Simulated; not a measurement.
# SnTiCo2, r2SCAN with spin-orbit coupling: a self-consistent calculation at fixed positions

Program: an electronic-structure code (development build), plane waves with its own PAW datasets. The cell matches entry 1524614 of the Crystallography Open Database, at 0.999 times its volume per atom.

## Input

Lengths are in Å, energies in eV and positions fractional. Keys for the starting density, mixing and convergence are left out.

```yaml
crystal:
  lattice:
    - [0.0, 3.029133, 3.029133]
    - [3.029133, 0.0, 3.029133]
    - [3.029133, 3.029133, 0.0]
  atoms:
    - { symbol: Sn, position: [0.0, 0.0, 0.0] }
    - { symbol: Ti, position: [0.5, 0.5, 0.5] }
    - { symbol: Co, position: [0.25, 0.25, 0.25] }
    - { symbol: Co, position: [0.75, 0.75, 0.75] }
kpoints:
  mp_grid: { grid: [5, 5, 5], shift: [0.0, 0.0, 0.0] }
magnetization:
  noncollinear: true
  spin_orbit: true
scf:
  occupations: { method: fermi_dirac }
hamiltonian:
  pseudopotentials: { kind: paw_fr }
  xc: r2scan
basis:
  ecutwfc: 500
```

## Result

- Free energy: -18793.1965 eV per cell, -4698.2991 eV per atom (its zero depends on the PAW datasets)
- Energy extrapolated to zero smearing: -18793.1114 eV per cell
- Valence electrons: 60
- k-points at the start of the run: 10
- Spin: spinor wavefunctions, with every site's spin moment under 0.01 μB

Electrons near each atom are the smooth valence density's integral over a sphere (radii in Å: Sn 1.40, Ti 1.40, Co 1.39). The spheres may overlap, only waves up to 11 Å⁻¹ are summed, and the values aren't ionic charges.

| Atom | Electrons |
|---|---|
| Sn 1 | 12.69 |
| Ti 2 | 11.09 |
| Co 3 | 16.89 |
| Co 4 | 16.89 |

Long-wave Fourier components of the smooth valence density, as its integral over the cell times exp(-iG·r), in electrons:

| h k l | d, Å | Re | Im |
|---|---|---|---|
| 0 1 0 | 3.498 | 1.08 | 0.00 |
| 1 0 0 | 3.498 | 1.08 | 0.00 |
| 0 0 1 | 3.498 | 1.08 | 0.00 |
| 1 1 1 | 3.498 | 1.08 | 0.00 |
| 0 1 1 | 3.029 | -9.91 | 0.00 |
| 1 0 1 | 3.029 | -9.91 | 0.00 |
| 1 1 0 | 3.029 | -9.91 | 0.00 |
| 1 -1 0 | 2.142 | 31.1 | 0.00 |
| 0 1 -1 | 2.142 | 31.1 | 0.00 |
| 1 0 -1 | 2.142 | 31.1 | 0.00 |
| 1 2 1 | 2.142 | 31.1 | 0.00 |
| 2 1 1 | 2.142 | 31.1 | 0.00 |
| 1 1 2 | 2.142 | 31.1 | 0.00 |
| 1 -1 1 | 1.827 | 0.38 | 0.00 |

A later search on this cell and these settings reached a lower state, so the state above isn't the ground state.
